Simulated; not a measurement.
# PNCa3, r2SCAN: a self-consistent calculation at fixed positions

Program: an electronic-structure code (development build), plane waves with its own PAW datasets. The cell is a known structure type with other elements put in, at an estimated volume. It was generated, and needn't be a real material.

## Input

Lengths are in Å, energies in eV and positions fractional. Keys for the starting density, mixing and convergence are left out.

```yaml
crystal:
  lattice:
    - [4.711744, 0.0, 0.0]
    - [0.0, 4.711744, 0.0]
    - [0.0, 0.0, 4.711744]
  atoms:
    - { symbol: P, position: [0.5, 0.5, 0.5] }
    - { symbol: "N", position: [0.0, 0.0, 0.0] }
    - { symbol: Ca, position: [0.0, 0.5, 0.5] }
    - { symbol: Ca, position: [0.5, 0.0, 0.5] }
    - { symbol: Ca, position: [0.5, 0.5, 0.0] }
kpoints:
  mp_grid: { grid: [4, 4, 4], shift: [0.0, 0.0, 0.0] }
magnetization:
  spin_polarized: false
scf:
  occupations: { method: fermi_dirac }
  lower_state_search: "off"
hamiltonian:
  pseudopotentials: { kind: paw }
  xc: r2scan
basis:
  ecutwfc: 500
```

## Result

- Free energy: -6606.2584 eV per cell, -1321.2517 eV per atom (its zero depends on the PAW datasets)
- Energy extrapolated to zero smearing: -6606.2546 eV per cell
- Valence electrons: 40
- k-points at the start of the run: 10
- Spin: not polarised

Electrons near each atom are the smooth valence density's integral over a sphere (radii in Å: P 1.39, N 1.02, Ca 1.40). The spheres may overlap, only waves up to 11 Å⁻¹ are summed, and the values aren't ionic charges.

| Atom | Electrons |
|---|---|
| P 1 | 5.51 |
| N 2 | 4.34 |
| Ca 3 | 8.82 |
| Ca 4 | 8.82 |
| Ca 5 | 8.82 |

Long-wave Fourier components of the smooth valence density, as its integral over the cell times exp(-iG·r), in electrons:

| h k l | d, Å | Re | Im |
|---|---|---|---|
| 0 0 1 | 4.712 | -6.64 | 0.00 |
| 0 1 0 | 4.712 | -6.64 | 0.00 |
| 1 0 0 | 4.712 | -6.64 | 0.00 |
| 0 1 1 | 3.332 | 0.23 | 0.00 |
| 0 1 -1 | 3.332 | 0.23 | 0.00 |
| 1 0 1 | 3.332 | 0.23 | 0.00 |
| 1 0 -1 | 3.332 | 0.23 | 0.00 |
| 1 1 0 | 3.332 | 0.23 | 0.00 |
| 1 -1 0 | 3.332 | 0.23 | 0.00 |
| 1 1 1 | 2.720 | 17.0 | 0.00 |
| 1 1 -1 | 2.720 | 17.0 | 0.00 |
| 1 -1 1 | 2.720 | 17.0 | 0.00 |
| 1 -1 -1 | 2.720 | 17.0 | 0.00 |
| 0 0 2 | 2.356 | 16.8 | 0.00 |

This state isn't known to be the ground state.
